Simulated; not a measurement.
# Sc2O4Cu2, PBE +U: a self-consistent calculation at fixed positions

Program: an electronic-structure code (development build), plane waves with its own PAW datasets. The cell matches entry 1539824 of the Crystallography Open Database, at 0.960 times its volume per atom.

## Input

Lengths are in Å, energies in eV and positions fractional. Keys for the starting density, mixing and convergence are left out.

```yaml
crystal:
  lattice:
    - [1.58619817, 0.91578711, 5.61997091]
    - [-1.58619817, 0.91578711, 5.61997091]
    - [0.0, -3.66316818, 11.23994183]
  atoms:
    - { symbol: Sc, position: [0.5, 0.5, 0.25] }
    - { symbol: Sc, position: [0.5, 0.5, 0.75] }
    - { symbol: O, position: [0.1052, 0.1052, 0.0526] }
    - { symbol: O, position: [0.1052, 0.1052, 0.5526] }
    - { symbol: O, position: [0.8948, 0.8948, 0.4474] }
    - { symbol: O, position: [0.8948, 0.8948, 0.9474] }
    - { symbol: Cu, position: [0.0, 0.0, 0.0] }
    - { symbol: Cu, position: [0.0, 0.0, 0.5] }
kpoints:
  mp_grid: { grid: [7, 7, 4], shift: [0.0, 0.0, 0.5] }
magnetization:
  spin_polarized: true
scf:
  occupations: { method: fermi_dirac }
hamiltonian:
  pseudopotentials: { kind: paw }
  xc: pbe
  hubbard:
    projectors: all-electron-ortho-atomic
    sites: [{ species: Cu, l: d, u_eff: 5.66 }]
basis:
  ecutwfc: 420
```

## Result

- Free energy: -19798.9539 eV per cell, -2474.8692 eV per atom (its zero depends on the PAW datasets)
- Energy extrapolated to zero smearing: -19798.9539 eV per cell
- Valence electrons: 84
- k-points at the start of the run: 56
- Spin: collinear, with every site's spin moment under 0.01 μB

Electrons near each atom are the smooth valence density's integral over a sphere (radii in Å: Sc 1.40, O 0.95, Cu 1.40). The spheres may overlap, only waves up to 11 Å⁻¹ are summed, and the values aren't ionic charges.

| Atom | Electrons |
|---|---|
| Sc 1 | 10.13 |
| Sc 2 | 10.13 |
| O 3 | 5.80 |
| O 4 | 5.80 |
| O 5 | 5.80 |
| O 6 | 5.80 |
| Cu 7 | 19.33 |
| Cu 8 | 19.33 |

Long-wave Fourier components of the smooth valence density, as its integral over the cell times exp(-iG·r), in electrons:

| h k l | d, Å | Re | Im |
|---|---|---|---|
| 1 1 2 | 5.620 | 7.88 | 0.00 |
| 2 2 4 | 2.810 | 28.7 | 0.00 |
| 0 1 0 | 2.712 | 29.5 | 0.00 |
| 1 0 0 | 2.712 | 29.5 | 0.00 |
| 0 0 2 | 2.712 | 29.5 | 0.00 |
| 0 1 2 | 2.612 | 42.3 | 0.00 |
| 1 0 2 | 2.612 | 42.3 | 0.00 |
| 1 1 0 | 2.612 | 42.3 | 0.00 |
| 1 2 2 | 2.302 | 22.3 | 0.00 |
| 2 1 2 | 2.302 | 22.3 | 0.00 |
| 1 1 4 | 2.302 | 22.3 | 0.00 |
| 1 2 4 | 2.130 | 1.98 | 0.00 |
| 2 1 4 | 2.130 | 1.98 | 0.00 |
| 2 2 2 | 2.130 | 1.98 | 0.00 |

This state isn't known to be the ground state.
